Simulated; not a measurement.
# W, a composed functional: a self-consistent calculation at fixed positions

Program: an electronic-structure code (development build), plane waves with its own PAW datasets. The cell matches entry 9006488 of the Crystallography Open Database, at 0.974 times its volume per atom.

## Input

Lengths are in Å, energies in eV and positions fractional. Keys for the starting density, mixing and convergence are left out.

```yaml
crystal:
  lattice:
    - [-1.57258017, 1.57258017, 1.57258017]
    - [1.57258017, -1.57258017, 1.57258017]
    - [1.57258017, 1.57258017, -1.57258017]
  atoms:
    - { symbol: W, position: [0.0, 0.0, 0.0], spin: 1.0 }
kpoints:
  mp_grid: { grid: [5, 5, 5], shift: [0, 0, 0] }
magnetization:
  spin_polarized: true
scf:
  occupations: { method: methfessel_paxton, width: 0.012 }
hamiltonian:
  pseudopotentials: { kind: paw }
  xc: { exchange: pbesol, correlation: pbesol, exx: { coeff: 0.269 } }
basis:
  ecutwfc: 420
```

## Result

The hybrid ran on the mesh above. Its free energy and density were then corrected to a 8×8×8 mesh, by adding the change that a PBEsol run showed between the two meshes.

- Free energy: -10293.3104 eV per cell, -10293.3104 eV per atom (its zero depends on the PAW datasets)
- Valence electrons: 14
- Spin: collinear, with every site's spin moment under 0.01 μB

Electrons near each atom are the smooth valence density's integral over a sphere (radii in Å: W 1.40). The spheres may overlap, only waves up to 11 Å⁻¹ are summed, and the values aren't ionic charges.

| Atom | Electrons |
|---|---|
| W 1 | 12.71 |

Long-wave Fourier components of the smooth valence density, as its integral over the cell times exp(-iG·r), in electrons:

| h k l | d, Å | Re | Im |
|---|---|---|---|
| 0 0 1 | 2.224 | 4.69 | 0.00 |
| 0 1 0 | 2.224 | 4.69 | 0.00 |
| 0 1 -1 | 2.224 | 4.69 | 0.00 |
| 1 0 0 | 2.224 | 4.69 | 0.00 |
| 1 0 -1 | 2.224 | 4.69 | 0.00 |
| 1 -1 0 | 2.224 | 4.69 | 0.00 |
| 1 1 -1 | 1.573 | 2.07 | 0.00 |
| 1 -1 1 | 1.573 | 2.07 | 0.00 |
| 1 -1 -1 | 1.573 | 2.07 | 0.00 |
| 0 1 1 | 1.284 | 0.97 | 0.00 |
| 0 1 -2 | 1.284 | 0.97 | 0.00 |
| 0 2 -1 | 1.284 | 0.97 | 0.00 |
| 1 0 1 | 1.284 | 0.97 | 0.00 |
| 1 0 -2 | 1.284 | 0.97 | 0.00 |

This state isn't known to be the ground state.
